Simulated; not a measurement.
# Cu2Al2O4, r2SCAN: a self-consistent calculation at fixed positions

Program: an electronic-structure code (development build), plane waves with its own PAW datasets. The cell matches entry 1531583 of the Crystallography Open Database, at 0.964 times its volume per atom.

## Input

Lengths are in Å, energies in eV and positions fractional. Keys for the starting density, mixing and convergence are left out.

```yaml
crystal:
  lattice:
    - [2.78503179, 0.0, 0.0]
    - [-1.3925159, 2.41191262, 0.0]
    - [0.0, 0.0, 11.13686693]
  atoms:
    - { symbol: Cu, position: [0.3333, 0.6667, 0.25] }
    - { symbol: Cu, position: [0.6666, 0.3333, 0.75] }
    - { symbol: Al, position: [0.0, 0.0, 0.0] }
    - { symbol: Al, position: [0.0, 0.0, 0.5] }
    - { symbol: O, position: [0.3333, 0.6667, 0.0843] }
    - { symbol: O, position: [0.6666, 0.3333, 0.5843] }
    - { symbol: O, position: [0.3333, 0.6667, 0.4157] }
    - { symbol: O, position: [0.6667, 0.3334, 0.9157] }
kpoints:
  mp_grid: { grid: [7, 7, 2], shift: [0.0, 0.0, 0.5] }
magnetization:
  spin_polarized: true
scf:
  occupations: { method: fermi_dirac }
hamiltonian:
  pseudopotentials: { kind: paw }
  xc: r2scan
basis:
  ecutwfc: 500
```

## Result

- Free energy: -16625.3556 eV per cell, -2078.1694 eV per atom (its zero depends on the PAW datasets)
- Energy extrapolated to zero smearing: -16625.3556 eV per cell
- Valence electrons: 68
- k-points at the start of the run: 49
- Spin: collinear, with every site's spin moment under 0.01 μB

Electrons near each atom are the smooth valence density's integral over a sphere (radii in Å: Cu 1.40, Al 1.40, O 0.95). The spheres may overlap, only waves up to 11 Å⁻¹ are summed, and the values aren't ionic charges.

| Atom | Electrons |
|---|---|
| Cu 1 | 19.06 |
| Cu 2 | 19.06 |
| Al 3 | 4.53 |
| Al 4 | 4.53 |
| O 5 | 5.96 |
| O 6 | 5.96 |
| O 7 | 5.96 |
| O 8 | 5.96 |

Long-wave Fourier components of the smooth valence density, as its integral over the cell times exp(-iG·r), in electrons:

| h k l | d, Å | Re | Im |
|---|---|---|---|
| 0 0 2 | 5.568 | -20.3 | 0.00 |
| 0 0 4 | 2.784 | 20.0 | 0.00 |
| 0 1 0 | 2.412 | -20.4 | 0.00 |
| 1 -1 0 | 2.412 | -20.4 | -0.01 |
| 1 0 0 | 2.412 | -20.4 | -0.01 |
| 0 1 1 | 2.357 | 28.7 | 0.00 |
| 0 1 -1 | 2.357 | -28.7 | 0.00 |
| 1 -1 1 | 2.357 | 28.7 | 0.01 |
| 1 -1 -1 | 2.357 | -28.7 | -0.01 |
| 1 0 1 | 2.357 | -28.7 | -0.01 |
| 1 0 -1 | 2.357 | 28.7 | 0.01 |
| 0 1 2 | 2.213 | 8.83 | 0.00 |
| 0 1 -2 | 2.213 | 8.83 | 0.00 |
| 1 -1 2 | 2.213 | 8.83 | 0.00 |

This state isn't known to be the ground state.
